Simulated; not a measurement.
# P2Os2Ce, PBEsol: a self-consistent calculation at fixed positions

Program: an electronic-structure code (development build), plane waves with its own PAW datasets. The cell is a known structure type with other elements put in, at an estimated volume. It was generated, and needn't be a real material.

## Input

Lengths are in Å, energies in eV and positions fractional. Keys for the starting density, mixing and convergence are left out.

```yaml
crystal:
  lattice:
    - [0.0, 4.027879, 0.0]
    - [4.027879, 0.0, 0.0]
    - [2.01394, 2.01394, -5.216391]
  atoms:
    - { symbol: P, position: [0.3643, 0.3643, 0.2714] }
    - { symbol: P, position: [0.6357, 0.6357, 0.7286] }
    - { symbol: Os, position: [0.75, 0.25, 0.5] }
    - { symbol: Os, position: [0.25, 0.75, 0.5] }
    - { symbol: Ce, position: [0.0, 0.0, 0.0] }
kpoints:
  mp_grid: { grid: [5, 5, 4], shift: [0.5, 0.5, 0.0] }
magnetization:
  spin_polarized: false
scf:
  occupations: { method: methfessel_paxton, width: 0.0997 }
  lower_state_search: "off"
hamiltonian:
  pseudopotentials: { kind: paw }
  xc: pbesol
basis:
  ecutwfc: 420
```

## Result

- Free energy: -30470.8749 eV per cell, -6094.1750 eV per atom (its zero depends on the PAW datasets)
- Energy extrapolated to zero smearing: -30470.8735 eV per cell
- Valence electrons: 54
- k-points at the start of the run: 33
- Spin: not polarised

Electrons near each atom are the smooth valence density's integral over a sphere (radii in Å: P 1.39, Os 1.40, Ce 1.40). The spheres may overlap, only waves up to 11 Å⁻¹ are summed, and the values aren't ionic charges.

| Atom | Electrons |
|---|---|
| P 1 | 5.31 |
| P 2 | 5.31 |
| Os 3 | 15.31 |
| Os 4 | 15.31 |
| Ce 5 | 9.34 |

Long-wave Fourier components of the smooth valence density, as its integral over the cell times exp(-iG·r), in electrons:

| h k l | d, Å | Re | Im |
|---|---|---|---|
| 0 0 1 | 5.216 | -18.8 | 0.00 |
| 0 1 0 | 3.758 | 2.92 | 0.00 |
| 0 1 1 | 3.758 | 2.92 | 0.00 |
| 1 0 0 | 3.758 | 2.92 | 0.00 |
| 1 0 1 | 3.758 | 2.92 | 0.00 |
| 1 1 1 | 2.848 | -10.1 | 0.00 |
| 1 -1 0 | 2.848 | -10.1 | 0.00 |
| 0 1 2 | 2.632 | 5.63 | 0.00 |
| 0 1 -1 | 2.632 | 5.63 | 0.00 |
| 1 0 2 | 2.632 | 5.63 | 0.00 |
| 1 0 -1 | 2.632 | 5.63 | 0.00 |
| 0 0 2 | 2.608 | 16.4 | 0.00 |
| 1 1 0 | 2.500 | 17.4 | 0.00 |
| 1 1 2 | 2.500 | 17.4 | 0.00 |

This state isn't known to be the ground state.
